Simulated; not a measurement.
# Y2N2, PBE: a self-consistent calculation at fixed positions

Program: an electronic-structure code (development build), plane waves with its own PAW datasets. The cell is disordered. It was generated, and needn't be a real material.

## Input

Lengths are in Å, energies in eV and positions fractional. Keys for the starting density, mixing and convergence are left out.

```yaml
crystal:
  lattice:
    - [4.14733, -0.659175, -0.571386]
    - [0.487614, 4.084178, -0.231498]
    - [-0.347157, 0.172452, 3.892994]
  atoms:
    - { symbol: "Y", position: [0.5836, 0.303473, 0.746899] }
    - { symbol: "Y", position: [0.005735, 0.752727, 0.38185] }
    - { symbol: "N", position: [0.227166, 0.291363, 0.146367] }
    - { symbol: "N", position: [0.476306, 0.969489, 0.207666] }
kpoints:
  mp_grid: { grid: [5, 5, 5], shift: [0.5, 0.5, 0.5] }
magnetization:
  spin_polarized: false
scf:
  occupations: { method: fermi_dirac }
  lower_state_search: "off"
hamiltonian:
  pseudopotentials: { kind: paw }
  xc: pbe
basis:
  ecutwfc: 420
```

## Result

- Free energy: -8465.9629 eV per cell, -2116.4907 eV per atom (its zero depends on the PAW datasets)
- Energy extrapolated to zero smearing: -8465.9232 eV per cell
- Valence electrons: 32
- k-points at the start of the run: 63
- Spin: not polarised

Electrons near each atom are the smooth valence density's integral over a sphere (radii in Å: Y 1.40, N 1.02). The spheres may overlap, only waves up to 11 Å⁻¹ are summed, and the values aren't ionic charges.

| Atom | Electrons |
|---|---|
| Y 1 | 9.06 |
| Y 2 | 9.01 |
| N 3 | 4.72 |
| N 4 | 4.75 |

Long-wave Fourier components of the smooth valence density, as its integral over the cell times exp(-iG·r), in electrons:

| h k l | d, Å | Re | Im |
|---|---|---|---|
| 1 0 0 | 4.124 | -2.52 | -1.32 |
| 0 1 0 | 4.116 | 0.80 | -2.70 |
| 0 0 1 | 3.808 | -1.47 | -4.77 |
| 1 0 -1 | 3.184 | 1.79 | 3.56 |
| 1 -1 0 | 2.969 | -1.35 | -8.62 |
| 1 1 0 | 2.861 | -2.28 | 7.69 |
| 0 1 -1 | 2.838 | -5.91 | -1.15 |
| 0 1 1 | 2.753 | 6.10 | -8.96 |
| 1 0 1 | 2.525 | -8.38 | -5.81 |
| 1 -1 -1 | 2.522 | -1.63 | 3.92 |
| 1 1 -1 | 2.515 | -2.03 | -10.9 |
| 1 -1 1 | 2.194 | 2.87 | 3.28 |
| 1 1 1 | 2.112 | -2.37 | 3.38 |
| 2 0 0 | 2.062 | 4.57 | -2.86 |

This state isn't known to be the ground state.
